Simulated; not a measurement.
# Fe2Pb2O6, r2SCAN: a self-consistent calculation at fixed positions

Program: an electronic-structure code (development build), plane waves with its own PAW datasets. The cell is a known structure type with other elements put in, at an estimated volume. It was generated, and needn't be a real material.

## Input

Lengths are in Å, energies in eV and positions fractional. Keys for the starting density, mixing and convergence are left out.

```yaml
crystal:
  lattice:
    - [3.79482455, 0.0, 4.03874576]
    - [0.0, 3.79482455, 0.0]
    - [3.79482455, 0.0, -4.03874576]
  atoms:
    - { symbol: Fe, position: [0.01685, 0.0, 0.98315] }
    - { symbol: Fe, position: [0.51685, 0.0, 0.48315] }
    - { symbol: Pb, position: [0.0, 0.5, 0.5] }
    - { symbol: Pb, position: [0.5, 0.5, 0.0] }
    - { symbol: O, position: [0.3044, 0.0, 0.6956] }
    - { symbol: O, position: [0.8044, 0.0, 0.1956] }
    - { symbol: O, position: [0.30615, 0.0, 0.19385] }
    - { symbol: O, position: [0.80615, 0.0, 0.69385] }
    - { symbol: O, position: [0.05615, 0.5, 0.94385] }
    - { symbol: O, position: [0.55615, 0.5, 0.44385] }
kpoints:
  mp_grid: { grid: [3, 5, 3], shift: [0.0, 0.5, 0.0] }
magnetization:
  spin_polarized: true
scf:
  occupations: { method: fermi_dirac }
hamiltonian:
  pseudopotentials: { kind: paw }
  xc: r2scan
basis:
  ecutwfc: 500
```

## Result

- Free energy: -36222.4777 eV per cell, -3622.2478 eV per atom (its zero depends on the PAW datasets)
- Energy extrapolated to zero smearing: -36222.4559 eV per cell
- Valence electrons: 96
- k-points at the start of the run: 12
- Spin: collinear
- Total spin moment of the cell: about 8.0 μB

Electrons near each atom are the smooth valence density's integral over a sphere (radii in Å: Fe 1.40, Pb 1.40, O 0.95). The spheres may overlap, only waves up to 11 Å⁻¹ are summed, and the values aren't ionic charges. The spin moments are the program's own, from other spheres that don't overlap.

| Atom | Electrons | Spin moment, μB |
|---|---|---|
| Fe 1 | 16.77 | 2.98 |
| Fe 2 | 16.77 | 2.98 |
| Pb 3 | 11.87 | 0.02 |
| Pb 4 | 11.87 | 0.02 |
| O 5 | 5.71 | 0.24 |
| O 6 | 5.71 | 0.24 |
| O 7 | 5.72 | 0.12 |
| O 8 | 5.72 | 0.12 |
| O 9 | 5.72 | 0.11 |
| O 10 | 5.72 | 0.11 |

Long-wave Fourier components of the smooth valence density, as the integral over the cell of the density times exp(-iG·r), in electrons:

| h k l | d, Å | Re | Im |
|---|---|---|---|
| 1 0 -1 | 4.039 | 13.7 | -12.1 |
| 0 1 0 | 3.795 | 16.7 | 0.00 |
| 1 0 1 | 3.795 | 16.7 | 0.00 |
| 0 0 2 | 2.766 | 27.9 | -0.87 |
| 1 1 -1 | 2.766 | 28.0 | 0.86 |
| 1 -1 -1 | 2.766 | 28.0 | 0.86 |
| 2 0 0 | 2.766 | 27.9 | 0.87 |
| 1 1 1 | 2.683 | 25.7 | 0.00 |
| 1 -1 1 | 2.683 | 25.7 | 0.00 |
| 0 1 2 | 2.235 | -8.42 | -9.74 |
| 0 1 -2 | 2.235 | -8.42 | 9.74 |
| 2 1 0 | 2.235 | -8.42 | 9.74 |
| 2 -1 0 | 2.235 | -8.42 | 9.74 |
| 2 0 -2 | 2.019 | 27.2 | -25.1 |

This state isn't known to be the ground state.
